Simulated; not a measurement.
# Ce2Cs2Cd2Se6, a composed functional: a self-consistent calculation at fixed positions

Program: an electronic-structure code (development build), plane waves with its own PAW datasets. The cell is a slab in vacuum. It was generated, and needn't be a real material.

## Input

Lengths are in Å, energies in eV and positions fractional. Keys for the starting density, mixing and convergence are left out.

```yaml
crystal:
  lattice:
    - [4.081136, 0.0, 0.0]
    - [-0.105734, -10.963777, 0.0]
    - [0.0, 0.0, 23.87033024]
  atoms:
    - { symbol: Ce, position: [0.3234, 0.060472, 0.60082729] }
    - { symbol: Ce, position: [0.365715, 0.556303, 0.60493776] }
    - { symbol: Cs, position: [0.906188, 0.779867, 0.44961176] }
    - { symbol: Cs, position: [0.365665, 0.241284, 0.43002859] }
    - { symbol: Cd, position: [0.856658, 0.799413, 0.62650262] }
    - { symbol: Cd, position: [0.811401, 0.285108, 0.57735605] }
    - { symbol: Se, position: [0.395708, 0.962342, 0.35736317] }
    - { symbol: Se, position: [0.839569, 0.481551, 0.52429866] }
    - { symbol: Se, position: [0.875429, 0.086952, 0.52231484] }
    - { symbol: Se, position: [0.432152, 0.543269, 0.35609059] }
    - { symbol: Se, position: [0.353368, 0.776768, 0.57064998] }
    - { symbol: Se, position: [0.315087, 0.30001, 0.64390941] }
kpoints:
  mp_grid: { grid: [5, 2, 1], shift: [0.0, 0.0, 0.0] }
magnetization:
  spin_polarized: false
scf:
  occupations: { method: fermi_dirac }
  lower_state_search: "off"
hamiltonian:
  pseudopotentials: { kind: paw }
  xc: { exchange: pbe, correlation: lyp }
efield:
  axis: 3
  dipole_correction: true
  amplitude: -0.13
basis:
  ecutwfc: 420
```

## Result

- Free energy: -73793.9987 eV per cell, -6149.4999 eV per atom (its zero depends on the PAW datasets)
- Energy extrapolated to zero smearing: -73793.5450 eV per cell
- Valence electrons: 178
- k-points at the start of the run: 6
- Spin: not polarised

Electrons near each atom are the smooth valence density's integral over a sphere (radii in Å: Ce 1.40, Cs 1.40, Cd 1.40, Se 1.40). The spheres may overlap, only waves up to 11 Å⁻¹ are summed, and the values aren't ionic charges.

| Atom | Electrons |
|---|---|
| Ce 1 | 9.42 |
| Ce 2 | 9.44 |
| Cs 3 | 6.69 |
| Cs 4 | 6.68 |
| Cd 5 | 18.94 |
| Cd 6 | 19.02 |
| Se 7 | 14.64 |
| Se 8 | 15.10 |
| Se 9 | 15.21 |
| Se 10 | 14.57 |
| Se 11 | 15.39 |
| Se 12 | 15.17 |

Long-wave Fourier components of the smooth valence density, as its integral over the cell times exp(-iG·r), in electrons:

| h k l | d, Å | Re | Im |
|---|---|---|---|
| 0 0 1 | 23.870 | -142 | 30.1 |
| 0 0 2 | 11.935 | 57.2 | -51.4 |
| 0 1 0 | 10.964 | -0.65 | -2.17 |
| 0 1 1 | 9.963 | 7.57 | 2.06 |
| 0 1 -1 | 9.963 | -7.05 | 5.69 |
| 0 1 2 | 8.074 | -8.22 | -5.20 |
| 0 1 -2 | 8.074 | 8.86 | -10.6 |
| 0 0 3 | 7.957 | 22.7 | 58.0 |
| 0 1 3 | 6.440 | 3.64 | 9.05 |
| 0 1 -3 | 6.440 | -3.66 | 14.2 |
| 0 0 4 | 5.968 | -56.3 | -49.0 |
| 0 2 0 | 5.482 | -8.92 | 10.5 |
| 0 2 1 | 5.343 | -3.14 | -42.2 |
| 0 2 -1 | 5.343 | 19.7 | 30.8 |

This state isn't known to be the ground state.
